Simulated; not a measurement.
# BiAgCs2Br6, HSE06: a self-consistent calculation at fixed positions

Program: an electronic-structure code (development build), plane waves with its own PAW datasets. The cell is a known structure type with other elements put in, then strained and with its atoms displaced. It was generated, and needn't be a real material.

## Input

Lengths are in Å, energies in eV and positions fractional. Keys for the starting density, mixing and convergence are left out.

```yaml
crystal:
  lattice:
    - [0.058131, 5.585721, 5.504126]
    - [5.580804, 0.004345, 5.557913]
    - [5.688779, 5.747483, -0.10363]
  atoms:
    - { symbol: Bi, position: [0.99193, 0.003971, 0.002725] }
    - { symbol: Ag, position: [0.484999, 0.519621, 0.486464] }
    - { symbol: Cs, position: [0.257006, 0.236624, 0.25698] }
    - { symbol: Cs, position: [0.750626, 0.762279, 0.742014] }
    - { symbol: Br, position: [0.273091, 0.737939, 0.229425] }
    - { symbol: Br, position: [0.252834, 0.742774, 0.752613] }
    - { symbol: Br, position: [0.753659, 0.246805, 0.740588] }
    - { symbol: Br, position: [0.735394, 0.272414, 0.254727] }
    - { symbol: Br, position: [0.234916, 0.252266, 0.767107] }
    - { symbol: Br, position: [0.747457, 0.741248, 0.260991] }
kpoints:
  mp_grid: { grid: [2, 2, 2], shift: [0, 0, 0] }
magnetization:
  spin_polarized: false
scf:
  occupations: { method: fermi_dirac }
hamiltonian:
  pseudopotentials: { kind: paw }
  xc: hse06
basis:
  ecutwfc: 420
```

## Result

The hybrid ran on the mesh above. Its free energy and density were then corrected to a 3×3×3 mesh, by adding the change that a PBE run showed between the two meshes.

- Free energy: -48067.5988 eV per cell, -4806.7599 eV per atom (its zero depends on the PAW datasets)
- Valence electrons: 94
- k-points at the start of the run: 8
- Spin: not polarised

Electrons near each atom are the smooth valence density's integral over a sphere (radii in Å: Bi 1.40, Ag 1.40, Cs 1.40, Br 1.40). The spheres may overlap, only waves up to 11 Å⁻¹ are summed, and the values aren't ionic charges.

| Atom | Electrons |
|---|---|
| Bi 1 | 12.56 |
| Ag 2 | 17.96 |
| Cs 3 | 6.68 |
| Cs 4 | 6.68 |
| Br 5 | 6.12 |
| Br 6 | 6.11 |
| Br 7 | 6.09 |
| Br 8 | 6.11 |
| Br 9 | 6.12 |
| Br 10 | 6.12 |

Long-wave Fourier components of the smooth valence density, as its integral over the cell times exp(-iG·r), in electrons:

| h k l | d, Å | Re | Im |
|---|---|---|---|
| 0 0 1 | 6.629 | -4.62 | -1.67 |
| 1 1 1 | 6.468 | -5.45 | -0.82 |
| 0 1 0 | 6.463 | -5.23 | 1.83 |
| 1 0 0 | 6.381 | -5.73 | -0.89 |
| 1 0 1 | 5.661 | 26.8 | 3.31 |
| 0 1 1 | 5.604 | 26.9 | 0.38 |
| 1 1 0 | 5.581 | 27.0 | -1.28 |
| 1 1 2 | 4.042 | 25.4 | 0.18 |
| 0 1 -1 | 4.031 | 25.1 | -3.93 |
| 1 0 -1 | 3.971 | 25.2 | -2.70 |
| 1 2 1 | 3.938 | 25.1 | 0.23 |
| 1 -1 0 | 3.925 | 24.8 | 4.39 |
| 2 1 1 | 3.920 | 24.9 | 2.30 |
| 1 0 2 | 3.463 | -3.38 | -3.55 |

This state isn't known to be the ground state.
